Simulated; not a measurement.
# Li2P2H4O4LaRb2Os2, a composed functional: a self-consistent calculation at fixed positions

Program: an electronic-structure code (development build), plane waves with its own PAW datasets. The cell is a stack of two films. It was generated, and needn't be a real material.

## Input

Lengths are in Å, energies in eV and positions fractional. Keys for the starting density, mixing and convergence are left out.

```yaml
crystal:
  lattice:
    - [5.183928, -0.009453, 0.032265]
    - [2.603967, -6.55277, 0.007707]
    - [0.059215, 0.012178, 9.433289]
  atoms:
    - { symbol: Li, position: [0.862505, 0.852864, 0.384461] }
    - { symbol: Li, position: [0.372421, 0.872507, 0.383786] }
    - { symbol: P, position: [0.650218, 0.764955, 0.064689] }
    - { symbol: P, position: [0.8893, 0.233594, 0.221592] }
    - { symbol: H, position: [0.523897, 0.643807, 0.032879] }
    - { symbol: H, position: [0.661214, 0.361781, 0.246888] }
    - { symbol: H, position: [0.071922, 0.361847, 0.246803] }
    - { symbol: H, position: [0.899893, 0.647698, 0.028058] }
    - { symbol: O, position: [0.641978, 0.798033, 0.231759] }
    - { symbol: O, position: [0.931564, 0.187714, 0.060435] }
    - { symbol: O, position: [0.211681, 0.667637, 0.452895] }
    - { symbol: O, position: [0.002777, 0.061909, 0.322075] }
    - { symbol: La, position: [0.247703, 0.635575, 0.889036] }
    - { symbol: Rb, position: [0.681098, 0.715166, 0.611099] }
    - { symbol: Rb, position: [0.914967, 0.281185, 0.713874] }
    - { symbol: Os, position: [0.088235, 0.92996, 0.546389] }
    - { symbol: Os, position: [0.503684, 0.082516, 0.769337] }
kpoints:
  mp_grid: { grid: [4, 3, 2], shift: [0.0, 0.0, 0.0] }
magnetization:
  spin_polarized: false
scf:
  occupations: { method: gaussian, width: 0.0967 }
  lower_state_search: "off"
hamiltonian:
  pseudopotentials: { kind: paw }
  xc: { exchange: r2scan, correlation: pbe }
basis:
  ecutwfc: 500
```

## Result

- Free energy: -39863.2899 eV per cell, -2344.8994 eV per atom (its zero depends on the PAW datasets)
- Energy extrapolated to zero smearing: -39863.2616 eV per cell
- Valence electrons: 105
- k-points at the start of the run: 14
- Spin: not polarised

Electrons near each atom are the smooth valence density's integral over a sphere (radii in Å: Li 1.40, P 1.39, H 0.66, O 0.95, La 1.40, Rb 1.40, Os 1.40). The spheres may overlap, only waves up to 11 Å⁻¹ are summed, and the values aren't ionic charges.

| Atom | Electrons |
|---|---|
| Li 1 | 3.98 |
| Li 2 | 4.09 |
| P 3 | 6.16 |
| P 4 | 7.86 |
| H 5 | 0.93 |
| H 6 | 0.95 |
| H 7 | 0.70 |
| H 8 | 0.91 |
| O 9 | 5.86 |
| O 10 | 5.82 |
| O 11 | 5.66 |
| O 12 | 6.01 |
| La 13 | 8.18 |
| Rb 14 | 7.66 |
| Rb 15 | 7.63 |
| Os 16 | 14.98 |
| Os 17 | 14.43 |

Long-wave Fourier components of the smooth valence density, as its integral over the cell times exp(-iG·r), in electrons:

| h k l | d, Å | Re | Im |
|---|---|---|---|
| 0 0 1 | 9.433 | -12.7 | 11.6 |
| 0 1 0 | 6.548 | 24.8 | 12.3 |
| 0 1 -1 | 5.386 | -18.6 | -14.4 |
| 0 1 1 | 5.372 | -7.17 | -9.92 |
| 1 1 0 | 4.826 | 10.4 | -8.96 |
| 1 0 0 | 4.814 | 9.72 | 2.28 |
| 0 0 2 | 4.716 | -5.56 | -3.37 |
| 1 1 1 | 4.315 | -19.0 | -7.01 |
| 1 0 1 | 4.310 | -5.27 | -3.71 |
| 1 1 -1 | 4.278 | -2.69 | 8.28 |
| 1 0 -1 | 4.266 | -16.8 | 18.3 |
| 0 1 -2 | 3.832 | -3.19 | 21.1 |
| 0 1 2 | 3.822 | -7.76 | 17.0 |
| 1 1 2 | 3.391 | 5.21 | 5.27 |

This state isn't known to be the ground state.
